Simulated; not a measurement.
# BSi2Ni6, a composed functional: a self-consistent calculation at fixed positions

Program: an electronic-structure code (development build), plane waves with its own PAW datasets. The cell is strained, with displaced atoms. It was generated, and needn't be a real material.

## Input

Lengths are in Å, energies in eV and positions fractional. Keys for the starting density, mixing and convergence are left out.

```yaml
crystal:
  lattice:
    - [6.153223, 0.076102, -0.020058]
    - [-3.010705, 5.201647, 0.027413]
    - [-0.009512, 0.009519, 2.939189]
  atoms:
    - { symbol: B, position: [0.001566, 0.008163, 0.484604] }
    - { symbol: Si, position: [0.323879, 0.665221, 0.916225] }
    - { symbol: Si, position: [0.670335, 0.329157, 0.995152] }
    - { symbol: Ni, position: [0.614286, 0.993409, 0.41824] }
    - { symbol: Ni, position: [0.370191, 0.410784, 0.526216] }
    - { symbol: Ni, position: [0.035325, 0.617423, 0.571656] }
    - { symbol: Ni, position: [0.248711, 0.000568, 0.903052] }
    - { symbol: Ni, position: [0.769768, 0.760321, 0.011849] }
    - { symbol: Ni, position: [0.978568, 0.224738, 0.937423] }
kpoints:
  mp_grid: { grid: [4, 4, 6], shift: [0.0, 0.0, 0.0] }
magnetization:
  spin_polarized: false
scf:
  occupations: { method: fermi_dirac, width: 0.094 }
  lower_state_search: "off"
hamiltonian:
  pseudopotentials: { kind: paw }
  xc: { exchange: slater, correlation: lyp }
basis:
  ecutwfc: 420
```

## Result

- Free energy: -35799.5804 eV per cell, -3977.7312 eV per atom (its zero depends on the PAW datasets)
- Energy extrapolated to zero smearing: -35799.5131 eV per cell
- Valence electrons: 119
- k-points at the start of the run: 52
- Spin: not polarised

Electrons near each atom are the smooth valence density's integral over a sphere (radii in Å: B 1.15, Si 1.40, Ni 1.38). The spheres may overlap, only waves up to 11 Å⁻¹ are summed, and the values aren't ionic charges.

| Atom | Electrons |
|---|---|
| B 1 | 3.11 |
| Si 2 | 4.69 |
| Si 3 | 3.80 |
| Ni 4 | 18.12 |
| Ni 5 | 18.04 |
| Ni 6 | 18.29 |
| Ni 7 | 18.24 |
| Ni 8 | 18.14 |
| Ni 9 | 18.40 |

Long-wave Fourier components of the smooth valence density, as its integral over the cell times exp(-iG·r), in electrons:

| h k l | d, Å | Re | Im |
|---|---|---|---|
| 1 0 0 | 5.364 | 10.6 | -2.78 |
| 1 -1 0 | 5.248 | 6.05 | 6.44 |
| 0 1 0 | 5.238 | 10.0 | 2.94 |
| 2 -1 0 | 3.076 | -27.6 | -2.71 |
| 1 1 0 | 3.070 | -21.7 | 9.10 |
| 1 -2 0 | 3.005 | -27.9 | 2.10 |
| 0 0 1 | 2.939 | 0.34 | 13.9 |
| 2 0 0 | 2.682 | -0.15 | 0.89 |
| 2 -2 0 | 2.624 | 6.05 | 3.33 |
| 0 2 0 | 2.619 | 7.80 | -2.80 |
| 1 0 -1 | 2.580 | 2.64 | -4.98 |
| 1 0 1 | 2.575 | 31.8 | 21.2 |
| 1 -1 -1 | 2.574 | 8.50 | -5.33 |
| 0 1 1 | 2.571 | 22.3 | -4.93 |

This state isn't known to be the ground state.
